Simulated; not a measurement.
# Mo, r2SCAN +U with spin-orbit coupling: a self-consistent calculation at fixed positions

Program: an electronic-structure code (development build), plane waves with its own PAW datasets. The cell is a known structure type with other elements put in, at an estimated volume. It was generated, and needn't be a real material.

## Input

Lengths are in Å, energies in eV and positions fractional. Keys for the starting density, mixing and convergence are left out.

```yaml
crystal:
  lattice:
    - [-1.577846, 1.577846, 1.577846]
    - [1.577846, -1.577846, 1.577846]
    - [1.577846, 1.577846, -1.577846]
  atoms:
    - { symbol: Mo, position: [0.0, 0.0, 0.0], spin: 2, spin_axis: [0.57735, 0.57735, -0.57735] }
kpoints:
  mp_grid: { grid: [8, 8, 8], shift: [0.5, 0.5, 0.5] }
magnetization:
  noncollinear: true
  spin_orbit: true
scf:
  occupations: { method: fermi_dirac }
hamiltonian:
  pseudopotentials: { kind: paw_fr }
  xc: r2scan
  hubbard:
    projectors: all-electron-ortho-atomic
    sites: [{ species: Mo, l: d, u_eff: 0.81 }]
basis:
  ecutwfc: 500
```

## Result

- Free energy: -4960.8850 eV per cell, -4960.8850 eV per atom (its zero depends on the PAW datasets)
- Energy extrapolated to zero smearing: -4960.8729 eV per cell
- Valence electrons: 14
- k-points at the start of the run: 60
- Spin: spinor wavefunctions, with every site's spin moment under 0.01 μB

Electrons near each atom are the smooth valence density's integral over a sphere (radii in Å: Mo 1.40). The spheres may overlap, only waves up to 11 Å⁻¹ are summed, and the values aren't ionic charges.

| Atom | Electrons |
|---|---|
| Mo 1 | 12.84 |

Eigenvalues of the Hubbard occupation matrices (spin and orbital together):

- Mo 1 4d: 0.43 0.43 0.43 0.43 0.57 0.57 0.60 0.60 0.60 0.60

Long-wave Fourier components of the smooth valence density, as its integral over the cell times exp(-iG·r), in electrons:

| h k l | d, Å | Re | Im |
|---|---|---|---|
| 0 0 1 | 2.231 | 5.19 | 0.00 |
| 0 1 0 | 2.231 | 5.19 | 0.00 |
| 0 1 -1 | 2.231 | 5.19 | 0.00 |
| 1 0 0 | 2.231 | 5.19 | 0.00 |
| 1 0 -1 | 2.231 | 5.19 | 0.00 |
| 1 -1 0 | 2.231 | 5.19 | 0.00 |
| 1 1 -1 | 1.578 | 2.49 | 0.00 |
| 1 -1 1 | 1.578 | 2.49 | 0.00 |
| 1 -1 -1 | 1.578 | 2.49 | 0.00 |
| 0 1 1 | 1.288 | 1.30 | 0.00 |
| 0 1 -2 | 1.288 | 1.30 | 0.00 |
| 1 0 1 | 1.288 | 1.30 | 0.00 |
| 1 0 -2 | 1.288 | 1.30 | 0.00 |
| 1 -2 0 | 1.288 | 1.30 | 0.00 |

This state isn't known to be the ground state.
